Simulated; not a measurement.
# Na6Al2P4, r2SCAN: a self-consistent calculation at fixed positions

Program: an electronic-structure code (development build), plane waves with its own PAW datasets. The cell is strained, with displaced atoms. It was generated, and needn't be a real material.

## Input

Lengths are in Å, energies in eV and positions fractional. Keys for the starting density, mixing and convergence are left out.

```yaml
crystal:
  lattice:
    - [-0.14588, 0.195085, 5.846814]
    - [6.798446, 0.060735, -0.162588]
    - [3.531319, 6.32896, -2.792923]
  atoms:
    - { symbol: Na, position: [0.233212, 0.505183, 0.999934] }
    - { symbol: Na, position: [0.759447, 0.476142, 0.060671] }
    - { symbol: Al, position: [0.259258, 0.010668, 0.984438] }
    - { symbol: Al, position: [0.776194, 0.004396, 0.985513] }
    - { symbol: P, position: [0.106734, 0.08821, 0.210357] }
    - { symbol: P, position: [0.950292, 0.860017, 0.811956] }
    - { symbol: P, position: [0.374544, 0.30863, 0.791209] }
    - { symbol: P, position: [0.595198, 0.694606, 0.210714] }
    - { symbol: Na, position: [0.346614, 0.979516, 0.639144] }
    - { symbol: Na, position: [0.711072, 0.024579, 0.368588] }
    - { symbol: Na, position: [0.177105, 0.636595, 0.364133] }
    - { symbol: Na, position: [0.815738, 0.398739, 0.632906] }
kpoints:
  mp_grid: { grid: [4, 3, 3], shift: [0.5, 0.5, 0.5] }
magnetization:
  spin_polarized: false
scf:
  occupations: { method: fermi_dirac, width: 0.1144 }
  lower_state_search: "off"
hamiltonian:
  pseudopotentials: { kind: paw }
  xc: r2scan
basis:
  ecutwfc: 500
```

## Result

- Free energy: -13055.5732 eV per cell, -1087.9644 eV per atom (its zero depends on the PAW datasets)
- Energy extrapolated to zero smearing: -13055.5731 eV per cell
- Valence electrons: 80
- k-points at the start of the run: 18
- Spin: not polarised

Electrons near each atom are the smooth valence density's integral over a sphere (radii in Å: Na 1.40, Al 1.40, P 1.39). The spheres may overlap, only waves up to 11 Å⁻¹ are summed, and the values aren't ionic charges.

| Atom | Electrons |
|---|---|
| Na 1 | 8.49 |
| Na 2 | 8.38 |
| Al 3 | 2.55 |
| Al 4 | 2.16 |
| P 5 | 4.62 |
| P 6 | 4.61 |
| P 7 | 4.65 |
| P 8 | 4.58 |
| Na 9 | 8.27 |
| Na 10 | 8.27 |
| Na 11 | 8.33 |
| Na 12 | 8.28 |

Long-wave Fourier components of the smooth valence density, as the integral over the cell of the density times exp(-iG·r), in electrons:

| h k l | d, Å | Re | Im |
|---|---|---|---|
| 0 0 1 | 6.385 | 3.00 | -2.73 |
| 0 1 1 | 6.048 | -4.70 | 0.71 |
| 0 1 0 | 5.945 | -4.78 | 1.05 |
| 1 0 0 | 5.445 | 2.54 | -0.49 |
| 1 0 -1 | 5.175 | -2.32 | -0.52 |
| 1 -1 -1 | 4.537 | 0.03 | 0.88 |
| 1 1 0 | 4.319 | 0.87 | 0.17 |
| 1 -1 0 | 3.768 | -13.0 | -1.74 |
| 1 1 1 | 3.687 | 7.72 | -3.23 |
| 0 1 2 | 3.640 | -21.0 | 5.14 |
| 1 -1 -2 | 3.633 | 12.4 | 0.56 |
| 0 1 -1 | 3.574 | -20.7 | -2.67 |
| 1 0 1 | 3.553 | 4.90 | -3.48 |
| 1 1 -1 | 3.478 | -8.46 | 3.89 |

This state isn't known to be the ground state.
